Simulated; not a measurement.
# Ga4As4Te4, PBE: a self-consistent calculation at fixed positions

Program: an electronic-structure code (development build), plane waves with its own PAW datasets. The cell is a known structure type with other elements put in, then strained and with its atoms displaced. It was generated, and needn't be a real material.

## Input

Lengths are in Å, energies in eV and positions fractional. Keys for the starting density, mixing and convergence are left out.

```yaml
crystal:
  lattice:
    - [7.386618, -0.014265, -0.029132]
    - [-0.007595, 3.940377, 0.018222]
    - [-0.038289, 0.044979, 9.513052]
  atoms:
    - { symbol: Ga, position: [0.230481, 0.17266, 0.384785] }
    - { symbol: Ga, position: [0.295781, 0.77288, 0.83094] }
    - { symbol: Ga, position: [0.704505, 0.239732, 0.165729] }
    - { symbol: Ga, position: [0.794772, 0.764397, 0.672117] }
    - { symbol: As, position: [0.085644, 0.237364, 0.051533] }
    - { symbol: As, position: [0.430554, 0.712843, 0.517929] }
    - { symbol: As, position: [0.577652, 0.293331, 0.457991] }
    - { symbol: As, position: [0.899747, 0.773758, 0.966402] }
    - { symbol: Te, position: [0.075175, 0.200819, 0.670965] }
    - { symbol: Te, position: [0.462793, 0.782846, 0.162264] }
    - { symbol: Te, position: [0.568285, 0.209037, 0.860648] }
    - { symbol: Te, position: [0.89835, 0.738324, 0.340411] }
kpoints:
  mp_grid: { grid: [3, 5, 2], shift: [0.5, 0.5, 0.5] }
magnetization:
  spin_polarized: false
scf:
  occupations: { method: fermi_dirac }
  lower_state_search: "off"
hamiltonian:
  pseudopotentials: { kind: paw }
  xc: pbe
basis:
  ecutwfc: 420
```

## Result

- Free energy: -62473.0065 eV per cell, -5206.0839 eV per atom (its zero depends on the PAW datasets)
- Energy extrapolated to zero smearing: -62472.8769 eV per cell
- Valence electrons: 176
- k-points at the start of the run: 15
- Spin: not polarised

Electrons near each atom are the smooth valence density's integral over a sphere (radii in Å: Ga 1.40, As 1.40, Te 1.40). The spheres may overlap, only waves up to 11 Å⁻¹ are summed, and the values aren't ionic charges.

| Atom | Electrons |
|---|---|
| Ga 1 | 11.81 |
| Ga 2 | 11.80 |
| Ga 3 | 11.96 |
| Ga 4 | 11.77 |
| As 5 | 13.86 |
| As 6 | 14.39 |
| As 7 | 14.35 |
| As 8 | 13.93 |
| Te 9 | 14.10 |
| Te 10 | 14.09 |
| Te 11 | 14.06 |
| Te 12 | 14.00 |

Long-wave Fourier components of the smooth valence density, as its integral over the cell times exp(-iG·r), in electrons:

| h k l | d, Å | Re | Im |
|---|---|---|---|
| 0 0 1 | 9.512 | -1.06 | -1.53 |
| 1 0 0 | 7.386 | -6.40 | 6.01 |
| 1 0 -1 | 5.857 | 6.61 | -0.47 |
| 1 0 1 | 5.812 | 17.7 | 10.2 |
| 0 0 2 | 4.756 | 8.31 | 4.66 |
| 1 0 -2 | 4.013 | -11.1 | 1.90 |
| 1 0 2 | 3.985 | 3.68 | -11.3 |
| 0 1 0 | 3.940 | 12.5 | 1.75 |
| 2 0 0 | 3.693 | 14.0 | 1.28 |
| 0 1 1 | 3.652 | 0.68 | 2.23 |
| 0 1 -1 | 3.628 | 13.1 | -3.28 |
| 1 -1 0 | 3.482 | 10.9 | -4.91 |
| 1 1 0 | 3.471 | -1.14 | -6.08 |
| 2 0 -1 | 3.452 | 0.57 | -0.57 |

This state isn't known to be the ground state.
